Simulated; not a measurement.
# BaSnAg2Se4, LDA: a self-consistent calculation at fixed positions

Program: an electronic-structure code (development build), plane waves with its own PAW datasets. The cell is strained, with displaced atoms. It was generated, and needn't be a real material.

## Input

Lengths are in Å, energies in eV and positions fractional. Keys for the starting density, mixing and convergence are left out.

```yaml
crystal:
  lattice:
    - [-3.506422, 3.739071, 4.271925]
    - [3.59246, -3.527779, 4.155298]
    - [3.478727, 3.501502, -4.081872]
  atoms:
    - { symbol: Ba, position: [0.014634, 0.003811, 0.014754] }
    - { symbol: Sn, position: [0.502197, 0.49762, 0.009952] }
    - { symbol: Ag, position: [0.691371, 0.191769, 0.494555] }
    - { symbol: Ag, position: [0.306154, 0.811934, 0.506308] }
    - { symbol: Se, position: [0.520765, 0.535214, 0.401399] }
    - { symbol: Se, position: [0.131374, 0.121932, 0.594576] }
    - { symbol: Se, position: [0.476625, 0.875413, 0.005375] }
    - { symbol: Se, position: [0.87084, 0.463499, 0.988498] }
kpoints:
  mp_grid: { grid: [3, 4, 4], shift: [0.0, 0.0, 0.5] }
magnetization:
  spin_polarized: false
scf:
  occupations: { method: fermi_dirac }
  lower_state_search: "off"
hamiltonian:
  pseudopotentials: { kind: paw }
  xc: lda
basis:
  ecutwfc: 420
```

## Result

- Free energy: -48113.7416 eV per cell, -6014.2177 eV per atom (its zero depends on the PAW datasets)
- Energy extrapolated to zero smearing: -48113.7383 eV per cell
- Valence electrons: 126
- k-points at the start of the run: 24
- Spin: not polarised

Electrons near each atom are the smooth valence density's integral over a sphere (radii in Å: Ba 1.40, Sn 1.40, Ag 1.40, Se 1.40). The spheres may overlap, only waves up to 11 Å⁻¹ are summed, and the values aren't ionic charges.

| Atom | Electrons |
|---|---|
| Ba 1 | 7.31 |
| Sn 2 | 12.45 |
| Ag 3 | 18.06 |
| Ag 4 | 18.08 |
| Se 5 | 15.15 |
| Se 6 | 15.08 |
| Se 7 | 15.09 |
| Se 8 | 15.05 |

Long-wave Fourier components of the smooth valence density, as its integral over the cell times exp(-iG·r), in electrons:

| h k l | d, Å | Re | Im |
|---|---|---|---|
| 1 0 0 | 5.631 | -25.1 | -0.94 |
| 0 1 0 | 5.470 | 0.33 | -0.43 |
| 1 0 -1 | 5.359 | -0.90 | 0.16 |
| 0 1 -1 | 5.352 | -24.4 | -0.33 |
| 1 -1 0 | 5.077 | -10.1 | -0.35 |
| 0 0 1 | 5.035 | -10.1 | -0.97 |
| 1 1 -1 | 4.209 | -36.6 | 0.80 |
| 1 -1 1 | 3.617 | 4.19 | -1.49 |
| 1 -1 -1 | 3.535 | 0.50 | 1.93 |
| 1 1 0 | 3.313 | 30.5 | -35.4 |
| 2 0 -1 | 3.274 | 31.4 | 34.5 |
| 0 2 -1 | 3.207 | 30.1 | 35.3 |
| 1 1 -2 | 3.152 | 29.5 | -32.6 |
| 1 0 1 | 3.055 | 9.27 | 23.5 |

This state isn't known to be the ground state.
